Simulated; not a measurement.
# Zn2Tb2, PBE: a self-consistent calculation at fixed positions

Program: an electronic-structure code (development build), plane waves with its own PAW datasets. The cell matches entry 1540130 of the Crystallography Open Database, at 0.979 times its volume per atom.

## Input

Lengths are in Å, energies in eV and positions fractional. Keys for the starting density, mixing and convergence are left out.

```yaml
crystal:
  lattice:
    - [3.55099078, 0.0, 0.0]
    - [0.0, 3.55099078, 0.0]
    - [0.0, 0.0, 7.10198157]
  atoms:
    - { symbol: Zn, position: [0.5, 0.5, 0.25], spin: 0.0 }
    - { symbol: Zn, position: [0.5, 0.5, 0.75], spin: 0.0 }
    - { symbol: Tb, position: [0.0, 0.0, 0.0], spin: 6.0 }
    - { symbol: Tb, position: [0.0, 0.0, 0.5], spin: 6.0 }
kpoints:
  mp_grid: { grid: [5, 5, 3], shift: [0.5, 0.5, 0.0] }
magnetization:
  spin_polarized: true
scf:
  occupations: { method: fermi_dirac }
hamiltonian:
  pseudopotentials: { kind: paw }
  xc: pbe
basis:
  ecutwfc: 420
```

## Result

- Free energy: -26526.9922 eV per cell, -6631.7480 eV per atom (its zero depends on the PAW datasets)
- Energy extrapolated to zero smearing: -26526.7760 eV per cell
- Valence electrons: 62
- k-points at the start of the run: 38 (the crystal's symmetry wasn't imposed)
- Spin: collinear
- Total spin moment of the cell: about 12.3 μB

Electrons near each atom are the smooth valence density's integral over a sphere (radii in Å: Zn 1.40, Tb 1.40). The spheres may overlap, only waves up to 11 Å⁻¹ are summed, and the values aren't ionic charges. The spin moments are the program's own, from other spheres that don't overlap.

| Atom | Electrons | Spin moment, μB |
|---|---|---|
| Zn 1 | 11.30 | 0.03 |
| Zn 2 | 11.30 | 0.03 |
| Tb 3 | 16.84 | 5.93 |
| Tb 4 | 16.84 | 5.93 |

Long-wave Fourier components of the smooth valence density, as its integral over the cell times exp(-iG·r), in electrons:

| h k l | d, Å | Re | Im |
|---|---|---|---|
| 0 0 2 | 3.551 | 7.44 | 0.00 |
| 0 1 0 | 3.551 | 7.44 | 0.00 |
| 1 0 0 | 3.551 | 7.44 | 0.00 |
| 0 1 2 | 2.511 | 34.8 | 0.00 |
| 0 1 -2 | 2.511 | 34.8 | 0.00 |
| 1 0 2 | 2.511 | 34.8 | 0.00 |
| 1 0 -2 | 2.511 | 34.8 | 0.00 |
| 1 1 0 | 2.511 | 34.8 | 0.00 |
| 1 -1 0 | 2.511 | 34.8 | 0.00 |
| 1 1 2 | 2.050 | 3.08 | 0.00 |
| 1 1 -2 | 2.050 | 3.08 | 0.00 |
| 1 -1 2 | 2.050 | 3.08 | 0.00 |
| 1 -1 -2 | 2.050 | 3.08 | 0.00 |
| 0 0 4 | 1.776 | 24.3 | 0.00 |

This state isn't known to be the ground state. An open f shell has many self-consistent states, and a run often ends in a higher one.
